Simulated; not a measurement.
# Ge4Se8, PBE: a self-consistent calculation at fixed positions

Program: an electronic-structure code (development build), plane waves with its own PAW datasets. The cell is a known structure type with other elements put in, then strained and with its atoms displaced. It was generated, and needn't be a real material.

## Input

Lengths are in Å, energies in eV and positions fractional. Keys for the starting density, mixing and convergence are left out.

```yaml
crystal:
  lattice:
    - [5.73009, -0.01424, -0.031322]
    - [-0.01424, 5.626355, 0.080479]
    - [-0.031322, 0.080479, 5.521733]
  atoms:
    - { symbol: Ge, position: [0.019524, 0.990346, 0.032738] }
    - { symbol: Ge, position: [0.468755, 0.986852, 0.541537] }
    - { symbol: Ge, position: [0.527475, 0.474642, 0.019105] }
    - { symbol: Ge, position: [0.94082, 0.528634, 0.507961] }
    - { symbol: Se, position: [0.290215, 0.249749, 0.334343] }
    - { symbol: Se, position: [0.180245, 0.687378, 0.897378] }
    - { symbol: Se, position: [0.883648, 0.133716, 0.661081] }
    - { symbol: Se, position: [0.660815, 0.804329, 0.140395] }
    - { symbol: Se, position: [0.609447, 0.628103, 0.713355] }
    - { symbol: Se, position: [0.857053, 0.287972, 0.183184] }
    - { symbol: Se, position: [0.169419, 0.835054, 0.320653] }
    - { symbol: Se, position: [0.321778, 0.111647, 0.893601] }
kpoints:
  mp_grid: { grid: [3, 3, 3], shift: [0.5, 0.0, 0.0] }
magnetization:
  spin_polarized: false
scf:
  occupations: { method: fermi_dirac, width: 0.0502 }
  lower_state_search: "off"
hamiltonian:
  pseudopotentials: { kind: paw }
  xc: pbe
basis:
  ecutwfc: 420
```

## Result

- Free energy: -60909.2491 eV per cell, -5075.7708 eV per atom (its zero depends on the PAW datasets)
- Energy extrapolated to zero smearing: -60909.2321 eV per cell
- Valence electrons: 184
- k-points at the start of the run: 14
- Spin: not polarised

Electrons near each atom are the smooth valence density's integral over a sphere (radii in Å: Ge 1.40, Se 1.40). The spheres may overlap, only waves up to 11 Å⁻¹ are summed, and the values aren't ionic charges.

| Atom | Electrons |
|---|---|
| Ge 1 | 15.26 |
| Ge 2 | 13.86 |
| Ge 3 | 14.39 |
| Ge 4 | 13.40 |
| Se 5 | 15.72 |
| Se 6 | 15.72 |
| Se 7 | 15.39 |
| Se 8 | 15.59 |
| Se 9 | 15.93 |
| Se 10 | 15.71 |
| Se 11 | 16.05 |
| Se 12 | 15.95 |

Long-wave Fourier components of the smooth valence density, as its integral over the cell times exp(-iG·r), in electrons:

| h k l | d, Å | Re | Im |
|---|---|---|---|
| 1 0 0 | 5.730 | 3.55 | -7.45 |
| 0 1 0 | 5.625 | 13.9 | 3.19 |
| 0 0 1 | 5.520 | 13.2 | -5.94 |
| 1 -1 0 | 4.023 | 6.23 | -10.2 |
| 1 1 0 | 4.004 | 6.92 | -25.7 |
| 0 1 1 | 3.998 | -6.22 | 2.88 |
| 1 0 -1 | 3.997 | -0.80 | 5.73 |
| 1 0 1 | 3.954 | -8.66 | -13.6 |
| 0 1 -1 | 3.884 | 6.34 | 9.46 |
| 1 -1 -1 | 3.296 | 29.3 | -0.28 |
| 1 1 1 | 3.261 | 29.8 | 7.50 |
| 1 1 -1 | 3.222 | 24.5 | -0.30 |
| 1 -1 1 | 3.208 | 20.7 | -1.39 |
| 2 0 0 | 2.865 | 1.68 | 1.71 |

This state isn't known to be the ground state.
